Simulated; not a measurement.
# Mn2F4, a composed functional: a self-consistent calculation at fixed positions

Program: an electronic-structure code (development build), plane waves with its own PAW datasets. The cell is a known structure type with other elements put in, at an estimated volume. It was generated, and needn't be a real material.

## Input

Lengths are in Å, energies in eV and positions fractional. Keys for the starting density, mixing and convergence are left out.

```yaml
crystal:
  lattice:
    - [4.873751, 0.0, 0.0]
    - [0.0, 4.873751, 0.0]
    - [0.0, 0.0, 3.298091]
  atoms:
    - { symbol: Mn, position: [0.0, 0.0, 0.0], spin: 4.5 }
    - { symbol: Mn, position: [0.5, 0.5, 0.5], spin: -4.5 }
    - { symbol: F, position: [0.3052, 0.3052, 0.0] }
    - { symbol: F, position: [0.1948, 0.8052, 0.5] }
    - { symbol: F, position: [0.6948, 0.6948, 0.0] }
    - { symbol: F, position: [0.8052, 0.1948, 0.5] }
kpoints:
  mp_grid: { grid: [4, 4, 6], shift: [0.5, 0.5, 0.0] }
magnetization:
  spin_polarized: true
scf:
  occupations: { method: fermi_dirac, width: 0.057 }
hamiltonian:
  pseudopotentials: { kind: paw }
  xc: { exchange: { slater: 0.46, rpbe: 0.54 }, correlation: vwn5 }
basis:
  ecutwfc: 420
```

## Result

- Free energy: -11013.3512 eV per cell, -1835.5585 eV per atom (its zero depends on the PAW datasets)
- Energy extrapolated to zero smearing: -11013.3512 eV per cell
- Valence electrons: 58
- k-points at the start of the run: 24
- Spin: collinear
- Total spin moment of the cell: about 0.0 μB

Electrons near each atom are the smooth valence density's integral over a sphere (radii in Å: Mn 1.40, F 0.96). The spheres may overlap, only waves up to 11 Å⁻¹ are summed, and the values aren't ionic charges. The spin moments are the program's own, from other spheres that don't overlap.

| Atom | Electrons | Spin moment, μB |
|---|---|---|
| Mn 1 | 14.13 | 4.14 |
| Mn 2 | 14.13 | -4.14 |
| F 3 | 6.74 | -0.03 |
| F 4 | 6.74 | 0.03 |
| F 5 | 6.74 | -0.03 |
| F 6 | 6.74 | 0.03 |

Long-wave Fourier components of the smooth valence density, as its integral over the cell times exp(-iG·r), in electrons:

| h k l | d, Å | Re | Im |
|---|---|---|---|
| 1 1 0 | 3.446 | 24.8 | 0.00 |
| 1 -1 0 | 3.446 | 24.8 | 0.00 |
| 0 1 1 | 2.732 | 12.5 | 0.00 |
| 0 1 -1 | 2.732 | 12.5 | 0.00 |
| 1 0 1 | 2.732 | 12.5 | 0.00 |
| 1 0 -1 | 2.732 | 12.5 | 0.00 |
| 0 2 0 | 2.437 | 3.39 | 0.00 |
| 2 0 0 | 2.437 | 3.39 | 0.00 |
| 1 1 1 | 2.383 | -16.8 | 0.00 |
| 1 1 -1 | 2.383 | -16.8 | 0.00 |
| 1 -1 1 | 2.383 | 16.8 | 0.00 |
| 1 -1 -1 | 2.383 | 16.8 | 0.00 |
| 1 2 0 | 2.180 | 10.5 | 0.00 |
| 1 -2 0 | 2.180 | -10.5 | 0.00 |

This state isn't known to be the ground state.
